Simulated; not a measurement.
# BGa3, PBE: a self-consistent calculation at fixed positions

Program: an electronic-structure code (development build), plane waves with its own PAW datasets. The cell is a known structure type with other elements put in, then strained and with its atoms displaced. It was generated, and needn't be a real material.

## Input

Lengths are in Å, energies in eV and positions fractional. Keys for the starting density, mixing and convergence are left out.

```yaml
crystal:
  lattice:
    - [0.059528, 3.532549, 0.105935]
    - [3.512273, 0.059528, -9.7e-05]
    - [1.786012, 1.673408, -4.218764]
  atoms:
    - { symbol: B, position: [0.966188, 0.946848, 0.976027] }
    - { symbol: Ga, position: [0.47845, 0.472517, 0.031922] }
    - { symbol: Ga, position: [0.22739, 0.760615, 0.519189] }
    - { symbol: Ga, position: [0.730129, 0.260817, 0.496233] }
kpoints:
  mp_grid: { grid: [5, 6, 4], shift: [0.0, 0.0, 0.5] }
magnetization:
  spin_polarized: false
scf:
  occupations: { method: fermi_dirac, width: 0.0827 }
  lower_state_search: "off"
hamiltonian:
  pseudopotentials: { kind: paw }
  xc: pbe
basis:
  ecutwfc: 420
```

## Result

- Free energy: -11501.5843 eV per cell, -2875.3961 eV per atom (its zero depends on the PAW datasets)
- Energy extrapolated to zero smearing: -11501.5643 eV per cell
- Valence electrons: 42
- k-points at the start of the run: 60
- Spin: not polarised

Electrons near each atom are the smooth valence density's integral over a sphere (radii in Å: B 1.15, Ga 1.40). The spheres may overlap, only waves up to 11 Å⁻¹ are summed, and the values aren't ionic charges.

| Atom | Electrons |
|---|---|
| B 1 | 2.45 |
| Ga 2 | 12.19 |
| Ga 3 | 12.36 |
| Ga 4 | 12.35 |

Long-wave Fourier components of the smooth valence density, as its integral over the cell times exp(-iG·r), in electrons:

| h k l | d, Å | Re | Im |
|---|---|---|---|
| 0 0 1 | 4.266 | -8.75 | -0.80 |
| 1 0 0 | 3.329 | -7.80 | -0.94 |
| 0 1 1 | 3.248 | -9.46 | 1.12 |
| 0 1 0 | 3.245 | -7.89 | -1.13 |
| 1 0 1 | 3.194 | -6.78 | 1.25 |
| 1 1 1 | 2.531 | -7.50 | 1.18 |
| 1 -1 0 | 2.447 | -6.82 | -3.60 |
| 1 0 -1 | 2.280 | -7.71 | -2.70 |
| 1 1 0 | 2.217 | 22.6 | 3.58 |
| 0 1 2 | 2.212 | -4.67 | 1.74 |
| 0 1 -1 | 2.208 | -5.24 | -2.61 |
| 1 -1 -1 | 2.162 | 21.9 | 4.65 |
| 1 0 2 | 2.153 | -8.55 | 2.14 |
| 1 1 2 | 2.139 | 22.0 | -0.73 |

This state isn't known to be the ground state.
